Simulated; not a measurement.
# Co4Sc2, r2SCAN: a self-consistent calculation at fixed positions

Program: an electronic-structure code (development build), plane waves with its own PAW datasets. The cell is a known structure type with other elements put in, at an estimated volume. It was generated, and needn't be a real material.

## Input

Lengths are in Å, energies in eV and positions fractional. Keys for the starting density, mixing and convergence are left out.

```yaml
crystal:
  lattice:
    - [0.0, 3.483442, 3.483442]
    - [3.483442, 0.0, 3.483442]
    - [3.483442, 3.483442, 0.0]
  atoms:
    - { symbol: Co, position: [0.625, 0.625, 0.625] }
    - { symbol: Co, position: [0.125, 0.625, 0.625] }
    - { symbol: Co, position: [0.625, 0.625, 0.125] }
    - { symbol: Co, position: [0.625, 0.125, 0.625] }
    - { symbol: Sc, position: [0.0, 0.0, 0.0] }
    - { symbol: Sc, position: [0.25, 0.25, 0.25] }
kpoints:
  mp_grid: { grid: [5, 5, 5], shift: [0.0, 0.0, 0.0] }
magnetization:
  spin_polarized: false
scf:
  occupations: { method: fermi_dirac }
  lower_state_search: "off"
hamiltonian:
  pseudopotentials: { kind: paw }
  xc: r2scan
basis:
  ecutwfc: 500
```

## Result

- Free energy: -24808.0507 eV per cell, -4134.6751 eV per atom (its zero depends on the PAW datasets)
- Energy extrapolated to zero smearing: -24807.9184 eV per cell
- Valence electrons: 90
- k-points at the start of the run: 10
- Spin: not polarised

Electrons near each atom are the smooth valence density's integral over a sphere (radii in Å: Co 1.39, Sc 1.40). The spheres may overlap, only waves up to 11 Å⁻¹ are summed, and the values aren't ionic charges.

| Atom | Electrons |
|---|---|
| Co 1 | 16.96 |
| Co 2 | 16.96 |
| Co 3 | 16.96 |
| Co 4 | 16.96 |
| Sc 5 | 9.48 |
| Sc 6 | 9.48 |

Long-wave Fourier components of the smooth valence density, as its integral over the cell times exp(-iG·r), in electrons:

| h k l | d, Å | Re | Im |
|---|---|---|---|
| 0 0 1 | 4.022 | -12.4 | 12.4 |
| 0 1 0 | 4.022 | -12.4 | 12.4 |
| 1 0 0 | 4.022 | -12.4 | 12.4 |
| 1 1 1 | 4.022 | -12.4 | -12.4 |
| 0 1 -1 | 2.463 | 10.3 | 0.00 |
| 1 0 -1 | 2.463 | 10.3 | 0.00 |
| 1 1 2 | 2.463 | 10.3 | 0.00 |
| 1 -1 0 | 2.463 | 10.3 | 0.00 |
| 1 2 1 | 2.463 | 10.3 | 0.00 |
| 2 1 1 | 2.463 | 10.3 | 0.00 |
| 0 1 2 | 2.101 | 18.4 | 18.4 |
| 0 2 1 | 2.101 | 18.4 | 18.4 |
| 1 0 2 | 2.101 | 18.4 | 18.4 |
| 1 1 -1 | 2.101 | 18.4 | -18.4 |

This state isn't known to be the ground state.
